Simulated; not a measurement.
# SmPd2Ga2, r2SCAN +U: a self-consistent calculation at fixed positions

Program: an electronic-structure code (development build), plane waves with its own PAW datasets. The cell is strained, with displaced atoms. It was generated, and needn't be a real material.

## Input

Lengths are in Å, energies in eV and positions fractional. Keys for the starting density, mixing and convergence are left out.

```yaml
crystal:
  lattice:
    - [-0.035997, 4.168513, 0.176895]
    - [4.401218, -0.035997, 0.054696]
    - [2.115074, 1.847834, -5.222334]
  atoms:
    - { symbol: Sm, position: [0.966885, 0.033902, 0.001058] }
    - { symbol: Pd, position: [0.775682, 0.272367, 0.494715] }
    - { symbol: Pd, position: [0.312837, 0.783267, 0.447265] }
    - { symbol: Ga, position: [0.410279, 0.40908, 0.157268] }
    - { symbol: Ga, position: [0.561543, 0.644501, 0.768507] }
kpoints:
  mp_grid: { grid: [5, 5, 4], shift: [0.0, 0.5, 0.0] }
magnetization:
  spin_polarized: false
scf:
  occupations: { method: fermi_dirac }
hamiltonian:
  pseudopotentials: { kind: paw }
  xc: r2scan
  hubbard:
    projectors: all-electron-ortho-atomic
    sites: [{ species: Sm, l: f, u_eff: 3.63 }]
basis:
  ecutwfc: 500
```

## Result

- Free energy: -29806.7704 eV per cell, -5961.3541 eV per atom (its zero depends on the PAW datasets)
- Energy extrapolated to zero smearing: -29806.7074 eV per cell
- Valence electrons: 78
- k-points at the start of the run: 51
- Spin: not polarised

Electrons near each atom are the smooth valence density's integral over a sphere (radii in Å: Sm 1.40, Pd 1.40, Ga 1.40). The spheres may overlap, only waves up to 11 Å⁻¹ are summed, and the values aren't ionic charges.

| Atom | Electrons |
|---|---|
| Sm 1 | 13.74 |
| Pd 2 | 17.21 |
| Pd 3 | 17.33 |
| Ga 4 | 12.44 |
| Ga 5 | 12.52 |

Eigenvalues of the Hubbard occupation matrices (for one spin):

- Sm 1 4f: 0.00 0.00 0.00 0.00 0.95 0.95 0.96

Long-wave Fourier components of the smooth valence density, as its integral over the cell times exp(-iG·r), in electrons:

| h k l | d, Å | Re | Im |
|---|---|---|---|
| 0 0 1 | 5.323 | -9.97 | -3.88 |
| 0 1 0 | 4.104 | -3.46 | 0.05 |
| 0 1 1 | 4.029 | -4.51 | -3.59 |
| 1 0 0 | 3.987 | -10.9 | 1.52 |
| 1 0 1 | 3.767 | -4.74 | -2.53 |
| 1 -1 0 | 3.050 | 1.77 | 10.6 |
| 1 1 1 | 2.994 | 4.19 | 8.94 |
| 1 0 -1 | 2.818 | 15.3 | -1.15 |
| 0 1 -1 | 2.798 | 10.3 | -2.84 |
| 0 1 2 | 2.727 | 4.31 | -2.21 |
| 1 1 0 | 2.701 | 32.7 | -9.72 |
| 1 -1 -1 | 2.697 | 36.8 | -2.36 |
| 0 0 2 | 2.661 | 15.0 | 1.21 |
| 1 -1 1 | 2.598 | 28.5 | 5.30 |

This state isn't known to be the ground state.
